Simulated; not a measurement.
# LaN4H12, a composed functional: a self-consistent calculation at fixed positions

Program: an electronic-structure code (development build), plane waves with its own PAW datasets. The system is an isolated atom, molecule or cluster in a periodic box.

## Input

Lengths are in Å, energies in eV and positions fractional. Keys for the starting density, mixing and convergence are left out.

```yaml
crystal:
  lattice:
    - [13.35858, 0.0, 0.0]
    - [0.0, 13.35858, 0.0]
    - [0.0, 0.0, 13.35858]
  atoms:
    - { symbol: La, position: [0.5, 0.5, 0.5] }
    - { symbol: "N", position: [0.612457834, 0.612457834, 0.612457834] }
    - { symbol: H, position: [0.599246049, 0.599246049, 0.686491933] }
    - { symbol: H, position: [0.686491933, 0.599246049, 0.599246049] }
    - { symbol: H, position: [0.599246049, 0.686491933, 0.599246049] }
    - { symbol: "N", position: [0.612457834, 0.387542166, 0.387542166] }
    - { symbol: H, position: [0.657409971, 0.342590029, 0.429835912] }
    - { symbol: H, position: [0.570164088, 0.342590029, 0.342590029] }
    - { symbol: H, position: [0.657409971, 0.429835912, 0.342590029] }
    - { symbol: "N", position: [0.387542166, 0.612457834, 0.387542166] }
    - { symbol: H, position: [0.342590029, 0.657409971, 0.429835912] }
    - { symbol: H, position: [0.429835912, 0.657409971, 0.342590029] }
    - { symbol: H, position: [0.342590029, 0.570164088, 0.342590029] }
    - { symbol: "N", position: [0.387542166, 0.387542166, 0.612457834] }
    - { symbol: H, position: [0.400753951, 0.400753951, 0.686491933] }
    - { symbol: H, position: [0.313508067, 0.400753951, 0.599246049] }
    - { symbol: H, position: [0.400753951, 0.313508067, 0.599246049] }
kpoints:
  mp_grid: { grid: [1, 1, 1], shift: [0.0, 0.0, 0.0] }
magnetization:
  spin_polarized: false
scf:
  occupations: { method: fermi_dirac, width: 0.0932 }
  lower_state_search: "off"
hamiltonian:
  pseudopotentials: { kind: paw }
  xc: { exchange: { rpbe: 0.8, b88: 0.2 }, correlation: pbesol }
total_charge: 1
basis:
  ecutwfc: 420
```

## Result

- Free energy: -8013.6589 eV per cell, -471.3917 eV per atom (its zero depends on the PAW datasets)
- Energy extrapolated to zero smearing: -8013.5994 eV per cell
- Valence electrons: 42
- k-points at the start of the run: 1
- Spin: not polarised

Electrons near each atom are the smooth valence density's integral over a sphere (radii in Å: La 1.40, N 1.02, H 0.66). The spheres may overlap, only waves up to 11 Å⁻¹ are summed, and the values aren't ionic charges.

| Atom | Electrons |
|---|---|
| La 1 | 8.17 |
| N 2 | 5.48 |
| H 3 | 0.95 |
| H 4 | 0.95 |
| H 5 | 0.95 |
| N 6 | 5.48 |
| H 7 | 0.95 |
| H 8 | 0.95 |
| H 9 | 0.95 |
| N 10 | 5.48 |
| H 11 | 0.95 |
| H 12 | 0.95 |
| H 13 | 0.95 |
| N 14 | 5.48 |
| H 15 | 0.95 |
| H 16 | 0.95 |
| H 17 | 0.95 |

Long-wave Fourier components of the smooth valence density, as its integral over the cell times exp(-iG·r), in electrons:

| h k l | d, Å | Re | Im |
|---|---|---|---|
| 0 0 1 | 13.359 | -32.4 | -0.02 |
| 0 1 0 | 13.359 | -32.4 | 0.00 |
| 1 0 0 | 13.359 | -32.4 | 0.00 |
| 0 1 1 | 9.446 | 25.4 | 0.00 |
| 0 1 -1 | 9.446 | 25.4 | 0.00 |
| 1 0 1 | 9.446 | 25.4 | 0.00 |
| 1 0 -1 | 9.446 | 25.4 | 0.00 |
| 1 1 0 | 9.446 | 25.3 | 0.00 |
| 1 -1 0 | 9.446 | 25.4 | 0.00 |
| 1 1 1 | 7.713 | -20.2 | -8.21 |
| 1 1 -1 | 7.713 | -20.2 | 8.21 |
| 1 -1 1 | 7.713 | -20.1 | 8.25 |
| 1 -1 -1 | 7.713 | -20.1 | -8.25 |
| 0 0 2 | 6.679 | 11.2 | 0.01 |

This state isn't known to be the ground state.
